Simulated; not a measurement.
# F6BaPb, r2SCAN: a self-consistent calculation at fixed positions

Program: an electronic-structure code (development build), plane waves with its own PAW datasets. The cell is strained, with displaced atoms. It was generated, and needn't be a real material.

## Input

Lengths are in Å, energies in eV and positions fractional. Keys for the starting density, mixing and convergence are left out.

```yaml
crystal:
  lattice:
    - [5.126086, -0.003679, 0.019643]
    - [-0.613266, 4.990448, -0.033286]
    - [-0.589795, -0.703761, 5.002918]
  atoms:
    - { symbol: F, position: [0.295986, 0.262403, 0.854647] }
    - { symbol: F, position: [0.85011, 0.243241, 0.248274] }
    - { symbol: F, position: [0.293828, 0.858351, 0.255807] }
    - { symbol: F, position: [0.723157, 0.724909, 0.13806] }
    - { symbol: F, position: [0.732759, 0.124463, 0.728602] }
    - { symbol: F, position: [0.147826, 0.725506, 0.716179] }
    - { symbol: Ba, position: [0.493152, 0.499478, 0.504106] }
    - { symbol: Pb, position: [0.023023, 0.998594, 0.003919] }
kpoints:
  mp_grid: { grid: [4, 4, 4], shift: [0.0, 0.5, 0.0] }
magnetization:
  spin_polarized: false
scf:
  occupations: { method: fermi_dirac }
  lower_state_search: "off"
hamiltonian:
  pseudopotentials: { kind: paw }
  xc: r2scan
basis:
  ecutwfc: 500
```

## Result

- Free energy: -22748.7558 eV per cell, -2843.5945 eV per atom (its zero depends on the PAW datasets)
- Energy extrapolated to zero smearing: -22748.7558 eV per cell
- Valence electrons: 66
- k-points at the start of the run: 32
- Spin: not polarised

Electrons near each atom are the smooth valence density's integral over a sphere (radii in Å: F 0.96, Ba 1.40, Pb 1.40). The spheres may overlap, only waves up to 11 Å⁻¹ are summed, and the values aren't ionic charges.

| Atom | Electrons |
|---|---|
| F 1 | 6.73 |
| F 2 | 6.74 |
| F 3 | 6.73 |
| F 4 | 6.70 |
| F 5 | 6.70 |
| F 6 | 6.73 |
| Ba 7 | 7.33 |
| Pb 8 | 12.20 |

Long-wave Fourier components of the smooth valence density, as the integral over the cell of the density times exp(-iG·r), in electrons:

| h k l | d, Å | Re | Im |
|---|---|---|---|
| 1 0 0 | 5.044 | 6.31 | -1.27 |
| 0 0 1 | 5.001 | 9.92 | -0.08 |
| 0 1 0 | 4.937 | 10.6 | 0.42 |
| 1 0 -1 | 3.808 | 4.24 | -0.31 |
| 1 -1 0 | 3.803 | 5.16 | 0.00 |
| 0 1 -1 | 3.800 | 5.80 | 0.04 |
| 1 0 1 | 3.341 | 16.6 | -0.15 |
| 1 1 0 | 3.306 | 17.0 | 0.06 |
| 0 1 1 | 3.283 | 16.8 | -1.26 |
| 1 -1 1 | 3.048 | 13.8 | -1.44 |
| 1 1 -1 | 3.023 | 14.6 | -1.64 |
| 1 -1 -1 | 3.007 | 11.2 | -2.06 |
| 1 1 1 | 2.551 | -20.1 | -2.77 |
| 2 0 0 | 2.522 | -12.5 | 0.99 |

This state isn't known to be the ground state.
